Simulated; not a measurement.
# NY, a composed functional: a self-consistent calculation at fixed positions

Program: an electronic-structure code (development build), plane waves with its own PAW datasets. The cell is a known structure type with other elements put in, at an estimated volume, with no exact symmetry. It was generated, and needn't be a real material.

## Input

Lengths are in Å, energies in eV and positions fractional. Keys for the starting density, mixing and convergence are left out.

```yaml
crystal:
  lattice:
    - [-0.03908694, 2.55225051, 2.54439497]
    - [2.45387821, -0.01264935, 2.51795738]
    - [2.4404172, 2.51235093, 0.00081264]
  atoms:
    - { symbol: "N", position: [0.96708, 0.945574, 0.999788] }
    - { symbol: "Y", position: [0.528925, 0.569922, 0.486924] }
kpoints:
  mp_grid: { grid: [6, 6, 6], shift: [0.0, 0.0, 0.5] }
magnetization:
  spin_polarized: false
scf:
  occupations: { method: fermi_dirac }
  lower_state_search: "off"
hamiltonian:
  pseudopotentials: { kind: paw }
  xc:
    exchange: { pbe: { weight: 1.0, kappa: 0.541, mu: 0.2456 } }
    correlation: pbe
basis:
  ecutwfc: 420
```

## Result

- Free energy: -4244.1151 eV per cell, -2122.0576 eV per atom (its zero depends on the PAW datasets)
- Energy extrapolated to zero smearing: -4244.1151 eV per cell
- Valence electrons: 16
- k-points at the start of the run: 108
- Spin: not polarised

Electrons near each atom are the smooth valence density's integral over a sphere (radii in Å: N 1.02, Y 1.40). The spheres may overlap, only waves up to 11 Å⁻¹ are summed, and the values aren't ionic charges.

| Atom | Electrons |
|---|---|
| N 1 | 4.86 |
| Y 2 | 9.16 |

Long-wave Fourier components of the smooth valence density, as its integral over the cell times exp(-iG·r), in electrons:

| h k l | d, Å | Re | Im |
|---|---|---|---|
| 1 0 0 | 2.941 | -1.68 | 1.65 |
| 0 1 0 | 2.900 | -1.39 | 3.33 |
| 1 1 1 | 2.880 | -1.45 | 4.41 |
| 0 0 1 | 2.879 | -1.62 | -0.41 |
| 1 0 1 | 2.538 | 7.26 | 0.20 |
| 1 1 0 | 2.531 | 6.00 | -0.86 |
| 0 1 1 | 2.466 | 6.59 | -0.43 |
| 2 1 1 | 1.802 | 2.85 | -0.34 |
| 1 -1 0 | 1.788 | 3.70 | 0.33 |
| 0 1 -1 | 1.783 | 3.35 | -0.52 |
| 1 0 -1 | 1.775 | 3.55 | -0.23 |
| 1 2 1 | 1.757 | 2.12 | -0.52 |
| 1 1 2 | 1.750 | 3.16 | -0.11 |
| 2 0 1 | 1.541 | -0.37 | 0.83 |

This state isn't known to be the ground state.
